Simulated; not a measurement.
# O6VC6Ag3, r2SCAN: a self-consistent calculation at fixed positions

Program: an electronic-structure code (development build), plane waves with its own PAW datasets. The cell is a known structure type with other elements put in, at an estimated volume. It was generated, and needn't be a real material.

## Input

Lengths are in Å, energies in eV and positions fractional. Keys for the starting density, mixing and convergence are left out.

```yaml
crystal:
  lattice:
    - [6.704507, 0.0, 0.0]
    - [-3.352253, 5.806277, 0.0]
    - [0.0, 0.0, 7.50539]
  atoms:
    - { symbol: O, position: [0.34271, 0.0, 0.26911] }
    - { symbol: O, position: [0.0, 0.34271, 0.26911] }
    - { symbol: O, position: [0.65729, 0.65729, 0.26911] }
    - { symbol: O, position: [0.0, 0.65729, 0.73089] }
    - { symbol: O, position: [0.65729, 0.0, 0.73089] }
    - { symbol: O, position: [0.34271, 0.34271, 0.73089] }
    - { symbol: V, position: [0.0, 0.0, 0.0], spin: 2.0 }
    - { symbol: C, position: [0.22468, 0.0, 0.15765] }
    - { symbol: C, position: [0.0, 0.22468, 0.15765] }
    - { symbol: C, position: [0.77532, 0.77532, 0.15765] }
    - { symbol: C, position: [0.0, 0.77532, 0.84235] }
    - { symbol: C, position: [0.77532, 0.0, 0.84235] }
    - { symbol: C, position: [0.22468, 0.22468, 0.84235] }
    - { symbol: Ag, position: [0.5, 0.0, 0.5] }
    - { symbol: Ag, position: [0.0, 0.5, 0.5] }
    - { symbol: Ag, position: [0.5, 0.5, 0.5] }
kpoints:
  mp_grid: { grid: [3, 3, 3], shift: [0.0, 0.0, 0.0] }
magnetization:
  spin_polarized: true
scf:
  occupations: { method: fermi_dirac }
hamiltonian:
  pseudopotentials: { kind: paw }
  xc: r2scan
basis:
  ecutwfc: 500
```

## Result

- Free energy: -30635.2706 eV per cell, -1914.7044 eV per atom (its zero depends on the PAW datasets)
- Energy extrapolated to zero smearing: -30635.1774 eV per cell
- Valence electrons: 130
- k-points at the start of the run: 7
- Spin: collinear, with every site's spin moment under 0.01 μB

Electrons near each atom are the smooth valence density's integral over a sphere (radii in Å: O 0.95, V 1.40, C 1.06, Ag 1.40). The spheres may overlap, only waves up to 11 Å⁻¹ are summed, and the values aren't ionic charges.

| Atom | Electrons |
|---|---|
| O 1 | 6.10 |
| O 2 | 6.10 |
| O 3 | 6.10 |
| O 4 | 6.10 |
| O 5 | 6.10 |
| O 6 | 6.10 |
| V 7 | 14.06 |
| C 8 | 4.86 |
| C 9 | 4.86 |
| C 10 | 4.86 |
| C 11 | 4.86 |
| C 12 | 4.86 |
| C 13 | 4.86 |
| Ag 14 | 18.13 |
| Ag 15 | 18.13 |
| Ag 16 | 18.13 |

Long-wave Fourier components of the smooth valence density, as its integral over the cell times exp(-iG·r), in electrons:

| h k l | d, Å | Re | Im |
|---|---|---|---|
| 0 0 1 | 7.505 | -33.1 | 0.00 |
| 0 1 0 | 5.806 | 2.39 | 0.00 |
| 1 0 0 | 5.806 | 2.39 | 0.00 |
| 1 -1 0 | 5.806 | 2.39 | 0.00 |
| 0 1 1 | 4.592 | 31.1 | 0.00 |
| 0 1 -1 | 4.592 | 31.1 | 0.00 |
| 1 -1 1 | 4.592 | 31.1 | 0.00 |
| 1 -1 -1 | 4.592 | 31.1 | 0.00 |
| 1 0 1 | 4.592 | 31.1 | 0.00 |
| 1 0 -1 | 4.592 | 31.1 | 0.00 |
| 0 0 2 | 3.753 | 18.7 | 0.00 |
| 1 -2 0 | 3.352 | -21.2 | 0.00 |
| 1 1 0 | 3.352 | -21.2 | 0.00 |
| 2 -1 0 | 3.352 | -21.2 | 0.00 |

This state isn't known to be the ground state.
